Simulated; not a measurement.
# Si6S6Hf6, PBE: a self-consistent calculation at fixed positions

Program: an electronic-structure code (development build), plane waves with its own PAW datasets. The cell is a slab in vacuum. It was generated, and needn't be a real material.

## Input

Lengths are in Å, energies in eV and positions fractional. Keys for the starting density, mixing and convergence are left out.

```yaml
crystal:
  lattice:
    - [8.979209, 0.0, 0.0]
    - [0.00987, -3.583623, 0.0]
    - [0.0, 0.0, 23.78781391]
  atoms:
    - { symbol: Si, position: [0.933734, 0.033385, 0.32080897] }
    - { symbol: Si, position: [0.786095, 0.072586, 0.47444872] }
    - { symbol: Si, position: [0.643129, 0.975265, 0.61604509] }
    - { symbol: Si, position: [0.916609, 0.52587, 0.39677608] }
    - { symbol: Si, position: [0.686562, 0.591114, 0.53608028] }
    - { symbol: Si, position: [0.532593, 0.555673, 0.68333869] }
    - { symbol: S, position: [0.449993, 0.528491, 0.40798152] }
    - { symbol: S, position: [0.277018, 0.55841, 0.5545124] }
    - { symbol: S, position: [0.174222, 0.399192, 0.6931039] }
    - { symbol: S, position: [0.341386, 0.004815, 0.3068961] }
    - { symbol: S, position: [0.216713, 0.030215, 0.44393367] }
    - { symbol: S, position: [0.03925, 0.96605, 0.58811965] }
    - { symbol: Hf, position: [0.161626, 0.497659, 0.36267859] }
    - { symbol: Hf, position: [0.006398, 0.462617, 0.49912046] }
    - { symbol: Hf, position: [0.865819, 0.483709, 0.64100108] }
    - { symbol: Hf, position: [0.639167, 0.930194, 0.3607094] }
    - { symbol: Hf, position: [0.463205, 0.008471, 0.50136237] }
    - { symbol: Hf, position: [0.315362, 0.995847, 0.62540822] }
kpoints:
  mp_grid: { grid: [2, 5, 1], shift: [0.5, 0.5, 0.0] }
magnetization:
  spin_polarized: false
scf:
  occupations: { method: fermi_dirac }
hamiltonian:
  pseudopotentials: { kind: paw }
  xc: pbe
basis:
  ecutwfc: 420
```

## Result

- Free energy: -103564.3630 eV per cell, -5753.5757 eV per atom (its zero depends on the PAW datasets)
- Energy extrapolated to zero smearing: -103564.2637 eV per cell
- Valence electrons: 216
- k-points at the start of the run: 5
- Spin: not polarised

Electrons near each atom are the smooth valence density's integral over a sphere (radii in Å: Si 1.40, S 1.32, Hf 1.40). The spheres may overlap, only waves up to 11 Å⁻¹ are summed, and the values aren't ionic charges.

| Atom | Electrons |
|---|---|
| Si 1 | 3.19 |
| Si 2 | 3.50 |
| Si 3 | 3.49 |
| Si 4 | 3.66 |
| Si 5 | 3.53 |
| Si 6 | 3.06 |
| S 7 | 5.38 |
| S 8 | 5.61 |
| S 9 | 5.22 |
| S 10 | 5.20 |
| S 11 | 5.44 |
| S 12 | 5.44 |
| Hf 13 | 24.01 |
| Hf 14 | 23.99 |
| Hf 15 | 23.78 |
| Hf 16 | 23.72 |
| Hf 17 | 23.90 |
| Hf 18 | 24.08 |

Long-wave Fourier components of the smooth valence density, as the integral over the cell of the density times exp(-iG·r), in electrons:

| h k l | d, Å | Re | Im |
|---|---|---|---|
| 0 0 1 | 23.788 | -162 | -0.69 |
| 0 0 2 | 11.894 | 45.1 | -0.58 |
| 1 0 0 | 8.979 | 4.24 | -23.1 |
| 1 0 1 | 8.401 | -2.68 | 25.4 |
| 1 0 -1 | 8.401 | -2.86 | 9.52 |
| 0 0 3 | 7.929 | 41.1 | 3.67 |
| 1 0 2 | 7.166 | -2.11 | -15.8 |
| 1 0 -2 | 7.166 | 0.92 | 2.13 |
| 0 0 4 | 5.947 | -46.8 | -6.00 |
| 1 0 3 | 5.944 | 7.11 | 3.43 |
| 1 0 -3 | 5.944 | -0.73 | -1.67 |
| 1 0 4 | 4.958 | -7.58 | 5.71 |
| 1 0 -4 | 4.958 | 2.62 | -5.49 |
| 0 0 5 | 4.758 | -7.14 | 4.69 |

This state isn't known to be the ground state.
